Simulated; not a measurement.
# Ru2F6, PBE with spin-orbit coupling: a self-consistent calculation at fixed positions

Program: an electronic-structure code (development build), plane waves with its own PAW datasets. The cell is strained, with displaced atoms. It was generated, and needn't be a real material.

## Input

Lengths are in Å, energies in eV and positions fractional. Keys for the starting density, mixing and convergence are left out.

```yaml
crystal:
  lattice:
    - [0.034543, -2.816091, 4.171507]
    - [2.298518, -1.611755, -4.140917]
    - [3.193948, 1.591163, 4.172399]
  atoms:
    - { symbol: Ru, position: [0.032381, 0.03311, 0.0222], spin: 2, spin_axis: [0.58176, 0.28982, 0.75998] }
    - { symbol: Ru, position: [0.483562, 0.457919, 0.499204], spin: 2, spin_axis: [0.58176, 0.28982, 0.75998] }
    - { symbol: F, position: [0.400404, 0.858737, 0.725844] }
    - { symbol: F, position: [0.121289, 0.303365, 0.720355] }
    - { symbol: F, position: [0.732262, 0.587761, 0.762249] }
    - { symbol: F, position: [0.635874, 0.136403, 0.283058] }
    - { symbol: F, position: [0.912282, 0.750239, 0.248015] }
    - { symbol: F, position: [0.298357, 0.429595, 0.193948] }
kpoints:
  mp_grid: { grid: [4, 4, 4], shift: [0.0, 0.5, 0.0] }
magnetization:
  noncollinear: true
  spin_orbit: true
scf:
  occupations: { method: gaussian, width: 0.0608 }
hamiltonian:
  pseudopotentials: { kind: paw_fr }
  xc: pbe
basis:
  ecutwfc: 420
```

## Result

- Free energy: -16603.6968 eV per cell, -2075.4621 eV per atom (its zero depends on the PAW datasets)
- Energy extrapolated to zero smearing: -16603.6938 eV per cell
- Valence electrons: 74
- k-points at the start of the run: 64
- Spin: spinor wavefunctions
- Total spin moment of the cell: about (1.6, 0.1, 1.2) μB

Electrons near each atom are the smooth valence density's integral over a sphere (radii in Å: Ru 1.40, F 0.96). The spheres may overlap, only waves up to 11 Å⁻¹ are summed, and the values aren't ionic charges. The spin moments are the program's own, under a smooth weight round each atom that overlaps its neighbours', so an atom can show some of a neighbour's spin and they needn't add up to the total.

| Atom | Electrons | Spin moment (x, y, z), μB |
|---|---|---|
| Ru 1 | 15.26 | 0.43, 0.02, 0.30 |
| Ru 2 | 16.35 | 0.66, 0.08, 0.51 |
| F 3 | 6.73 | 0.10, 0.01, 0.08 |
| F 4 | 6.90 | 0.18, 0.02, 0.14 |
| F 5 | 6.68 | 0.06, 0.01, 0.04 |
| F 6 | 6.83 | 0.17, 0.02, 0.13 |
| F 7 | 6.71 | 0.08, 0.00, 0.06 |
| F 8 | 6.73 | 0.09, 0.01, 0.07 |

Long-wave Fourier components of the smooth valence density, as its integral over the cell times exp(-iG·r), in electrons:

| h k l | d, Å | Re | Im |
|---|---|---|---|
| 0 0 1 | 4.639 | -0.76 | -1.44 |
| 1 -1 1 | 4.160 | 0.34 | -0.69 |
| 0 1 0 | 4.144 | -4.69 | -4.32 |
| 1 0 0 | 4.129 | -1.99 | -3.27 |
| 1 0 1 | 3.722 | 25.2 | -4.50 |
| 1 -1 0 | 3.675 | 23.5 | -0.24 |
| 0 1 -1 | 3.653 | 21.3 | 4.77 |
| 0 1 1 | 2.727 | 11.2 | -1.83 |
| 1 -1 2 | 2.727 | 20.9 | -6.92 |
| 1 0 -1 | 2.691 | 14.1 | 0.07 |
| 2 -1 1 | 2.516 | -2.06 | -1.49 |
| 1 1 0 | 2.502 | 5.61 | 1.97 |
| 1 -2 1 | 2.501 | 0.79 | -2.93 |
| 1 0 2 | 2.366 | -6.79 | -6.20 |

This state isn't known to be the ground state.
